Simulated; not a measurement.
# K2Yb2S4, PBE: a self-consistent calculation at fixed positions

Program: an electronic-structure code (development build), plane waves with its own PAW datasets. The cell matches entry 2020016 of the Crystallography Open Database, at 1.037 times its volume per atom.

## Input

Lengths are in Å, energies in eV and positions fractional. Keys for the starting density, mixing and convergence are left out.

```yaml
crystal:
  lattice:
    - [2.00498496, -1.15757198, 14.71790045]
    - [-2.00498496, 1.1575821, 7.35895023]
    - [2.00498496, 3.47273619, 0.0]
  atoms:
    - { symbol: K, position: [0.0, 0.0, 0.0] }
    - { symbol: K, position: [0.5, 0.0, 0.5] }
    - { symbol: Yb, position: [0.0, 0.5, 0.5], spin: 1.0 }
    - { symbol: Yb, position: [0.5, 0.5, 0.0], spin: 1.0 }
    - { symbol: S, position: [0.23346, 0.23346, 0.0] }
    - { symbol: S, position: [0.73346, 0.23346, 0.5] }
    - { symbol: S, position: [0.26654, 0.76654, 0.5] }
    - { symbol: S, position: [0.76654, 0.76654, 0.0] }
kpoints:
  mp_grid: { grid: [3, 5, 5], shift: [0.5, 0.5, 0.0] }
magnetization:
  spin_polarized: true
scf:
  occupations: { method: fermi_dirac }
hamiltonian:
  pseudopotentials: { kind: paw }
  xc: pbe
basis:
  ecutwfc: 420
```

## Result

- Free energy: -34286.8568 eV per cell, -4285.8571 eV per atom (its zero depends on the PAW datasets)
- Energy extrapolated to zero smearing: -34286.6732 eV per cell
- Valence electrons: 90
- k-points at the start of the run: 24
- Spin: collinear
- Total spin moment of the cell: about 1.4 μB

Electrons near each atom are the smooth valence density's integral over a sphere (radii in Å: K 1.40, Yb 1.40, S 1.32). The spheres may overlap, only waves up to 11 Å⁻¹ are summed, and the values aren't ionic charges. The spin moments are the program's own, from other spheres that don't overlap.

| Atom | Electrons | Spin moment, μB |
|---|---|---|
| K 1 | 7.86 | 0.00 |
| K 2 | 7.86 | 0.00 |
| Yb 3 | 21.97 | 0.49 |
| Yb 4 | 21.97 | 0.49 |
| S 5 | 5.35 | 0.06 |
| S 6 | 5.35 | 0.06 |
| S 7 | 5.35 | 0.06 |
| S 8 | 5.35 | 0.06 |

Long-wave Fourier components of the smooth valence density, as its integral over the cell times exp(-iG·r), in electrons:

| h k l | d, Å | Re | Im |
|---|---|---|---|
| 2 1 0 | 7.359 | -35.0 | 0.00 |
| 4 2 0 | 3.679 | 36.4 | 0.00 |
| 0 1 0 | 3.431 | -22.4 | 0.00 |
| 1 0 1 | 3.431 | -22.4 | 0.00 |
| 1 0 -1 | 3.431 | -22.4 | 0.00 |
| 1 1 -1 | 3.313 | 33.2 | 0.00 |
| 1 1 1 | 3.313 | 33.2 | 0.00 |
| 2 0 0 | 3.313 | 33.2 | 0.00 |
| 2 2 0 | 2.939 | 51.7 | 0.00 |
| 3 1 1 | 2.939 | 51.7 | 0.00 |
| 3 1 -1 | 2.939 | 51.7 | 0.00 |
| 3 2 1 | 2.730 | -17.2 | 0.00 |
| 3 2 -1 | 2.730 | -17.2 | 0.00 |
| 4 1 0 | 2.730 | -17.2 | 0.00 |

This state isn't known to be the ground state.
